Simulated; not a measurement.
# YKS2, PBE: a self-consistent calculation at fixed positions

Program: an electronic-structure code (development build), plane waves with its own PAW datasets. The cell is strained, with displaced atoms. It was generated, and needn't be a real material.

## Input

Lengths are in Å, energies in eV and positions fractional. Keys for the starting density, mixing and convergence are left out.

```yaml
crystal:
  lattice:
    - [3.969428, 0.026637, -0.077499]
    - [-1.961646, 3.534202, 0.052724]
    - [-0.155953, -2.335742, 7.303946]
  atoms:
    - { symbol: "Y", position: [0.512207, 0.985708, 0.504945] }
    - { symbol: K, position: [0.992642, 0.018966, 0.000117] }
    - { symbol: S, position: [0.250545, 0.485519, 0.696473] }
    - { symbol: S, position: [0.755435, 0.524031, 0.299821] }
kpoints:
  mp_grid: { grid: [5, 5, 3], shift: [0.0, 0.5, 0.5] }
magnetization:
  spin_polarized: false
scf:
  occupations: { method: fermi_dirac }
  lower_state_search: "off"
hamiltonian:
  pseudopotentials: { kind: paw }
  xc: pbe
basis:
  ecutwfc: 420
```

## Result

- Free energy: -7198.1479 eV per cell, -1799.5370 eV per atom (its zero depends on the PAW datasets)
- Energy extrapolated to zero smearing: -7198.1479 eV per cell
- Valence electrons: 32
- k-points at the start of the run: 38
- Spin: not polarised

Electrons near each atom are the smooth valence density's integral over a sphere (radii in Å: Y 1.40, K 1.40, S 1.32). The spheres may overlap, only waves up to 11 Å⁻¹ are summed, and the values aren't ionic charges.

| Atom | Electrons |
|---|---|
| Y 1 | 8.85 |
| K 2 | 7.86 |
| S 3 | 5.43 |
| S 4 | 5.39 |

Long-wave Fourier components of the smooth valence density, as the integral over the cell of the density times exp(-iG·r), in electrons:

| h k l | d, Å | Re | Im |
|---|---|---|---|
| 0 0 1 | 7.309 | -4.88 | 0.22 |
| 0 0 2 | 3.655 | 6.49 | -0.54 |
| 0 1 -1 | 3.497 | 1.05 | -1.47 |
| 1 0 0 | 3.423 | -0.20 | 0.71 |
| 1 -1 0 | 3.421 | 0.40 | 1.94 |
| 0 1 0 | 3.383 | 4.95 | 0.08 |
| 1 0 -1 | 3.348 | 5.27 | 0.18 |
| 1 -1 1 | 3.250 | 4.94 | -0.38 |
| 0 1 -2 | 2.967 | 14.7 | -0.07 |
| 1 -1 -1 | 2.966 | 14.9 | 0.13 |
| 1 0 1 | 2.900 | 14.7 | -0.35 |
| 0 1 1 | 2.769 | 1.89 | -0.90 |
| 1 0 -2 | 2.768 | 2.64 | 0.18 |
| 1 -1 2 | 2.660 | 2.20 | 1.86 |

This state isn't known to be the ground state.
